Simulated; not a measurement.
# S2O8Co2, a composed functional: a self-consistent calculation at fixed positions

Program: an electronic-structure code (development build), plane waves with its own PAW datasets. The cell matches entry 2310569 of the Crystallography Open Database, at 1.044 times its volume per atom.

## Input

Lengths are in Å, energies in eV and positions fractional. Keys for the starting density, mixing and convergence are left out.

```yaml
crystal:
  lattice:
    - [8.7961182, 0.0, 0.0]
    - [0.0, 6.79746159, 0.0]
    - [-0.53718208, 0.0, 4.78906532]
  atoms:
    - { symbol: S, position: [0.32, 0.25, 0.98] }
    - { symbol: S, position: [0.68, 0.75, 0.02] }
    - { symbol: O, position: [0.38, 0.25, 0.71] }
    - { symbol: O, position: [0.62, 0.75, 0.29] }
    - { symbol: Co, position: [0.0, 0.0, 0.0] }
    - { symbol: Co, position: [0.0, 0.5, 0.0] }
    - { symbol: O, position: [0.15, 0.25, 0.92] }
    - { symbol: O, position: [0.85, 0.75, 0.08] }
    - { symbol: O, position: [0.38, 0.07, 0.12] }
    - { symbol: O, position: [0.62, 0.57, 0.88] }
    - { symbol: O, position: [0.62, 0.93, 0.88] }
    - { symbol: O, position: [0.38, 0.43, 0.12] }
kpoints:
  mp_grid: { grid: [2, 3, 4], shift: [0.0, 0.5, 0.5] }
magnetization:
  spin_polarized: false
scf:
  occupations: { method: fermi_dirac }
  lower_state_search: "off"
hamiltonian:
  pseudopotentials: { kind: paw }
  xc: { exchange: { rpw86: 0.55, rpbe: 0.45 }, correlation: pbe }
basis:
  ecutwfc: 420
```

## Result

- Free energy: -16661.7158 eV per cell, -1388.4763 eV per atom (its zero depends on the PAW datasets)
- Energy extrapolated to zero smearing: -16661.2091 eV per cell
- Valence electrons: 94
- k-points at the start of the run: 8
- Spin: not polarised

Electrons near each atom are the smooth valence density's integral over a sphere (radii in Å: S 1.32, O 0.95, Co 1.39). The spheres may overlap, only waves up to 11 Å⁻¹ are summed, and the values aren't ionic charges.

| Atom | Electrons |
|---|---|
| S 1 | 10.30 |
| S 2 | 10.30 |
| O 3 | 5.83 |
| O 4 | 5.83 |
| Co 5 | 15.78 |
| Co 6 | 15.78 |
| O 7 | 5.89 |
| O 8 | 5.89 |
| O 9 | 5.82 |
| O 10 | 5.82 |
| O 11 | 5.82 |
| O 12 | 5.82 |

Long-wave Fourier components of the smooth valence density, as the integral over the cell of the density times exp(-iG·r), in electrons:

| h k l | d, Å | Re | Im |
|---|---|---|---|
| 1 0 0 | 8.741 | 8.74 | 0.00 |
| 1 1 0 | 5.366 | -30.5 | 0.00 |
| 1 -1 0 | 5.366 | 30.5 | 0.00 |
| 0 0 1 | 4.789 | 59.4 | 0.00 |
| 1 0 -1 | 4.412 | 20.0 | 0.00 |
| 2 0 0 | 4.371 | 22.8 | 0.00 |
| 1 0 1 | 4.016 | 23.5 | 0.00 |
| 0 1 1 | 3.915 | 9.61 | 0.00 |
| 0 1 -1 | 3.915 | -9.61 | 0.00 |
| 1 1 -1 | 3.701 | -14.6 | 0.00 |
| 1 -1 -1 | 3.701 | 14.6 | 0.00 |
| 2 1 0 | 3.676 | 13.3 | 0.00 |
| 2 -1 0 | 3.676 | -13.3 | 0.00 |
| 1 1 1 | 3.457 | -14.5 | 0.00 |

This state isn't known to be the ground state. Spin polarisation was switched off, and a magnetic state may lie much lower.
